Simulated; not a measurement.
# C3N2H8, PBE: a self-consistent calculation at fixed positions

Program: an electronic-structure code (development build), plane waves with its own PAW datasets. The system is an isolated atom, molecule or cluster in a periodic box.

## Input

Lengths are in Å, energies in eV and positions fractional. Keys for the starting density, mixing and convergence are left out.

```yaml
crystal:
  lattice:
    - [10.872432, 0.0, 0.0]
    - [0.0, 10.624095, 0.0]
    - [0.0, 0.0, 12.071788]
  atoms:
    - { symbol: C, position: [0.434044751, 0.596624618, 0.614092811] }
    - { symbol: "N", position: [0.502276908, 0.481595622, 0.592411492] }
    - { symbol: C, position: [0.458146561, 0.431972386, 0.484700042] }
    - { symbol: "N", position: [0.488479449, 0.515011089, 0.390353677] }
    - { symbol: C, position: [0.607364261, 0.51179785, 0.366360792] }
    - { symbol: H, position: [0.458894391, 0.630352854, 0.700310879] }
    - { symbol: H, position: [0.446345861, 0.65947372, 0.552770707] }
    - { symbol: H, position: [0.3327483, 0.578370701, 0.622504345] }
    - { symbol: H, position: [0.589081433, 0.506931687, 0.582117356] }
    - { symbol: H, position: [0.490298637, 0.34052628, 0.477353387] }
    - { symbol: H, position: [0.354541384, 0.418901245, 0.490526195] }
    - { symbol: H, position: [0.6672517, 0.458037746, 0.413169738] }
    - { symbol: H, position: [0.633668306, 0.572762886, 0.299689121] }
kpoints:
  mp_grid: { grid: [1, 1, 1], shift: [0.0, 0.0, 0.0] }
magnetization:
  spin_polarized: false
scf:
  occupations: { method: fixed }
  lower_state_search: "off"
hamiltonian:
  pseudopotentials: { kind: paw }
  xc: pbe
basis:
  ecutwfc: 420
```

## Result

- Free energy: -1647.4448 eV per cell, -126.7265 eV per atom (its zero depends on the PAW datasets)
- Valence electrons: 30
- k-points at the start of the run: 1
- Spin: not polarised

Electrons near each atom are the smooth valence density's integral over a sphere (radii in Å: C 1.06, N 1.02, H 0.66). The spheres may overlap, only waves up to 11 Å⁻¹ are summed, and the values aren't ionic charges.

| Atom | Electrons |
|---|---|
| C 1 | 4.75 |
| N 2 | 5.50 |
| C 3 | 4.77 |
| N 4 | 5.27 |
| C 5 | 4.71 |
| H 6 | 0.83 |
| H 7 | 1.00 |
| H 8 | 0.84 |
| H 9 | 1.03 |
| H 10 | 0.96 |
| H 11 | 0.84 |
| H 12 | 0.95 |
| H 13 | 0.89 |

Long-wave Fourier components of the smooth valence density, as its integral over the cell times exp(-iG·r), in electrons:

| h k l | d, Å | Re | Im |
|---|---|---|---|
| 0 0 1 | 12.072 | -22.9 | -0.34 |
| 1 0 0 | 10.872 | -25.8 | -0.76 |
| 0 1 0 | 10.624 | -26.2 | 1.67 |
| 1 0 1 | 8.079 | 23.8 | 1.02 |
| 1 0 -1 | 8.079 | 15.9 | 1.47 |
| 0 1 1 | 7.975 | 18.2 | 0.88 |
| 0 1 -1 | 7.975 | 21.7 | -1.24 |
| 1 1 0 | 7.599 | 23.2 | -1.24 |
| 1 -1 0 | 7.599 | 21.8 | 1.33 |
| 1 1 1 | 6.431 | -19.6 | 0.32 |
| 1 1 -1 | 6.431 | -15.8 | -1.46 |
| 1 -1 1 | 6.431 | -21.7 | -2.48 |
| 1 -1 -1 | 6.431 | -12.1 | 1.08 |
| 0 0 2 | 6.036 | 7.83 | -0.12 |

This state isn't known to be the ground state.
